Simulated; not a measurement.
# VF3Na, PBE +U: a self-consistent calculation at fixed positions

Program: an electronic-structure code (development build), plane waves with its own PAW datasets. The cell is a known structure type with other elements put in, at an estimated volume. It was generated, and needn't be a real material.

## Input

Lengths are in Å, energies in eV and positions fractional. Keys for the starting density, mixing and convergence are left out.

```yaml
crystal:
  lattice:
    - [4.30332806, 0.0, 0.0]
    - [0.0, 4.30332806, 0.0]
    - [0.0, 0.0, 4.30332806]
  atoms:
    - { symbol: V, position: [0.0, 0.0, 0.0], spin: -0.25 }
    - { symbol: F, position: [0.5, 0.0, 0.0] }
    - { symbol: F, position: [0.0, 0.5, 0.0] }
    - { symbol: F, position: [0.0, 0.0, 0.5] }
    - { symbol: Na, position: [0.5, 0.5, 0.5] }
kpoints:
  mp_grid: { grid: [4, 4, 4], shift: [0.5, 0.5, 0.5] }
magnetization:
  spin_polarized: true
scf:
  occupations: { method: fermi_dirac }
  lower_state_search: "off"
hamiltonian:
  pseudopotentials: { kind: paw }
  xc: pbe
  hubbard:
    projectors: all-electron-ortho-atomic
    sites: [{ species: V, l: d, u_eff: 1.85 }]
basis:
  ecutwfc: 420
```

## Result

- Free energy: -6827.3897 eV per cell, -1365.4779 eV per atom (its zero depends on the PAW datasets)
- Valence electrons: 43
- Spin: collinear
- Total spin moment of the cell: about -3.0 μB

Electrons near each atom are the smooth valence density's integral over a sphere (radii in Å: V 1.40, F 0.96, Na 1.40). The spheres may overlap, only waves up to 11 Å⁻¹ are summed, and the values aren't ionic charges. The spin moments are the program's own, from other spheres that don't overlap.

| Atom | Electrons | Spin moment, μB |
|---|---|---|
| V 1 | 11.96 | -2.31 |
| F 2 | 6.70 | -0.02 |
| F 3 | 6.70 | -0.02 |
| F 4 | 6.70 | -0.02 |
| Na 5 | 8.04 | 0.00 |

Eigenvalues of the Hubbard occupation matrices (spin up; spin down):

- V 1 3d: 0.03 0.03 0.03 0.09 0.09; 0.10 0.10 1.00 1.00 1.00

Long-wave Fourier components of the smooth valence density, as its integral over the cell times exp(-iG·r), in electrons:

| h k l | d, Å | Re | Im |
|---|---|---|---|
| 0 0 1 | 4.303 | 9.01 | 0.00 |
| 0 1 0 | 4.303 | 9.01 | 0.00 |
| 1 0 0 | 4.303 | 9.01 | 0.00 |
| 0 1 1 | 3.043 | 9.50 | 0.00 |
| 0 1 -1 | 3.043 | 9.50 | 0.00 |
| 1 0 1 | 3.043 | 9.50 | 0.00 |
| 1 0 -1 | 3.043 | 9.50 | 0.00 |
| 1 1 0 | 3.043 | 9.50 | 0.00 |
| 1 -1 0 | 3.043 | 9.50 | 0.00 |
| 1 1 1 | 2.485 | -13.5 | 0.00 |
| 1 1 -1 | 2.485 | -13.5 | 0.00 |
| 1 -1 1 | 2.485 | -13.5 | 0.00 |
| 1 -1 -1 | 2.485 | -13.5 | 0.00 |
| 0 0 2 | 2.152 | 24.8 | 0.00 |

This state isn't known to be the ground state.
